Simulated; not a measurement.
# Al4Li2Ge2Ag, PBE0: a self-consistent calculation at fixed positions

Program: an electronic-structure code (development build), plane waves with its own PAW datasets. The cell is a known structure type with other elements put in, at an estimated volume. It was generated, and needn't be a real material.

## Input

Lengths are in Å, energies in eV and positions fractional. Keys for the starting density, mixing and convergence are left out.

```yaml
crystal:
  lattice:
    - [0.0, 3.903294, 0.0]
    - [3.903294, 0.0, 0.0]
    - [1.951647, 1.951647, -9.130769]
  atoms:
    - { symbol: Al, position: [0.0672, 0.5672, 0.8656] }
    - { symbol: Al, position: [0.5672, 0.0672, 0.8656] }
    - { symbol: Al, position: [0.9328, 0.4328, 0.1344] }
    - { symbol: Al, position: [0.4328, 0.9328, 0.1344] }
    - { symbol: Li, position: [0.1864, 0.1864, 0.6272] }
    - { symbol: Li, position: [0.8136, 0.8136, 0.3728] }
    - { symbol: Ge, position: [0.3383, 0.3383, 0.3234] }
    - { symbol: Ge, position: [0.6617, 0.6617, 0.6766] }
    - { symbol: Ag, position: [0.0, 0.0, 0.0] }
kpoints:
  mp_grid: { grid: [3, 3, 1], shift: [0, 0, 0] }
magnetization:
  spin_polarized: false
scf:
  occupations: { method: gaussian, width: 0.217 }
hamiltonian:
  pseudopotentials: { kind: paw }
  xc: pbe0
basis:
  ecutwfc: 420
```

## Result

The hybrid ran on the mesh above. Its free energy and density were then corrected to a 5×5×2 mesh, by adding the change that a PBE run showed between the two meshes.

- Free energy: -18744.3407 eV per cell, -2082.7045 eV per atom (its zero depends on the PAW datasets)
- Valence electrons: 65
- k-points at the start of the run: 4
- Spin: not polarised

Electrons near each atom are the smooth valence density's integral over a sphere (radii in Å: Al 1.40, Li 1.40, Ge 1.40, Ag 1.40). The spheres may overlap, only waves up to 11 Å⁻¹ are summed, and the values aren't ionic charges.

| Atom | Electrons |
|---|---|
| Al 1 | 2.79 |
| Al 2 | 2.79 |
| Al 3 | 2.79 |
| Al 4 | 2.79 |
| Li 5 | 2.68 |
| Li 6 | 2.68 |
| Ge 7 | 13.09 |
| Ge 8 | 13.09 |
| Ag 9 | 19.31 |

Long-wave Fourier components of the smooth valence density, as its integral over the cell times exp(-iG·r), in electrons:

| h k l | d, Å | Re | Im |
|---|---|---|---|
| 0 0 1 | 9.131 | 9.00 | 0.00 |
| 0 0 2 | 4.565 | 0.73 | 0.00 |
| 0 1 0 | 3.817 | 4.62 | 0.00 |
| 0 1 1 | 3.817 | 4.62 | 0.00 |
| 1 0 0 | 3.817 | 4.62 | 0.00 |
| 1 0 1 | 3.817 | 4.62 | 0.00 |
| 0 1 2 | 3.286 | 30.1 | 0.00 |
| 0 1 -1 | 3.286 | 30.1 | 0.00 |
| 1 0 2 | 3.286 | 30.1 | 0.00 |
| 1 0 -1 | 3.286 | 30.1 | 0.00 |
| 0 0 3 | 3.044 | 32.8 | 0.00 |
| 1 1 1 | 2.760 | 32.4 | 0.00 |
| 1 -1 0 | 2.760 | 32.3 | 0.00 |
| 0 1 3 | 2.667 | 8.11 | 0.00 |

This state isn't known to be the ground state.
